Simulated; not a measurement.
# Sr2Zn4, PBE: a self-consistent calculation at fixed positions

Program: an electronic-structure code (development build), plane waves with its own PAW datasets. The cell is a known structure type with other elements put in, then strained and with its atoms displaced. It was generated, and needn't be a real material.

## Input

Lengths are in Å, energies in eV and positions fractional. Keys for the starting density, mixing and convergence are left out.

```yaml
crystal:
  lattice:
    - [-2.175214, 3.54818, 4.106497]
    - [4.629108, 0.087364, 0.080943]
    - [2.315046, 3.499214, -3.979291]
  atoms:
    - { symbol: Sr, position: [0.30629, 0.053418, 0.201808] }
    - { symbol: Sr, position: [0.698808, 0.970288, 0.792252] }
    - { symbol: Zn, position: [0.887848, 0.342641, 0.206614] }
    - { symbol: Zn, position: [0.297809, 0.353183, 0.606552] }
    - { symbol: Zn, position: [0.104184, 0.664136, 0.777867] }
    - { symbol: Zn, position: [0.707904, 0.644354, 0.399872] }
kpoints:
  mp_grid: { grid: [4, 5, 4], shift: [0.5, 0.5, 0.5] }
magnetization:
  spin_polarized: false
scf:
  occupations: { method: cold, width: 0.0168 }
  lower_state_search: "off"
hamiltonian:
  pseudopotentials: { kind: paw }
  xc: pbe
basis:
  ecutwfc: 420
```

## Result

- Free energy: -20365.6211 eV per cell, -3394.2702 eV per atom (its zero depends on the PAW datasets)
- Energy extrapolated to zero smearing: -20365.6211 eV per cell
- Valence electrons: 68
- k-points at the start of the run: 40
- Spin: not polarised

Electrons near each atom are the smooth valence density's integral over a sphere (radii in Å: Sr 1.40, Zn 1.40). The spheres may overlap, only waves up to 11 Å⁻¹ are summed, and the values aren't ionic charges.

| Atom | Electrons |
|---|---|
| Sr 1 | 8.13 |
| Sr 2 | 8.13 |
| Zn 3 | 11.18 |
| Zn 4 | 11.23 |
| Zn 5 | 11.20 |
| Zn 6 | 11.24 |

Long-wave Fourier components of the smooth valence density, as its integral over the cell times exp(-iG·r), in electrons:

| h k l | d, Å | Re | Im |
|---|---|---|---|
| 1 0 0 | 5.422 | 5.61 | 0.60 |
| 0 0 1 | 5.244 | -7.99 | 0.65 |
| 0 1 0 | 4.082 | -10.3 | -0.78 |
| 1 0 -1 | 4.080 | -5.43 | -0.17 |
| 1 -1 -1 | 3.967 | -8.83 | 0.55 |
| 0 1 1 | 3.934 | 0.67 | -0.74 |
| 1 -1 0 | 3.800 | -1.16 | -1.34 |
| 1 0 1 | 3.520 | 18.1 | 0.47 |
| 1 1 0 | 2.901 | -12.7 | 0.55 |
| 0 1 -1 | 2.794 | 15.8 | -1.20 |
| 2 -1 -1 | 2.768 | -14.1 | 0.18 |
| 1 -1 -2 | 2.767 | 14.8 | -0.51 |
| 1 1 1 | 2.735 | -23.1 | -0.24 |
| 2 0 0 | 2.711 | -16.4 | 0.85 |

This state isn't known to be the ground state.
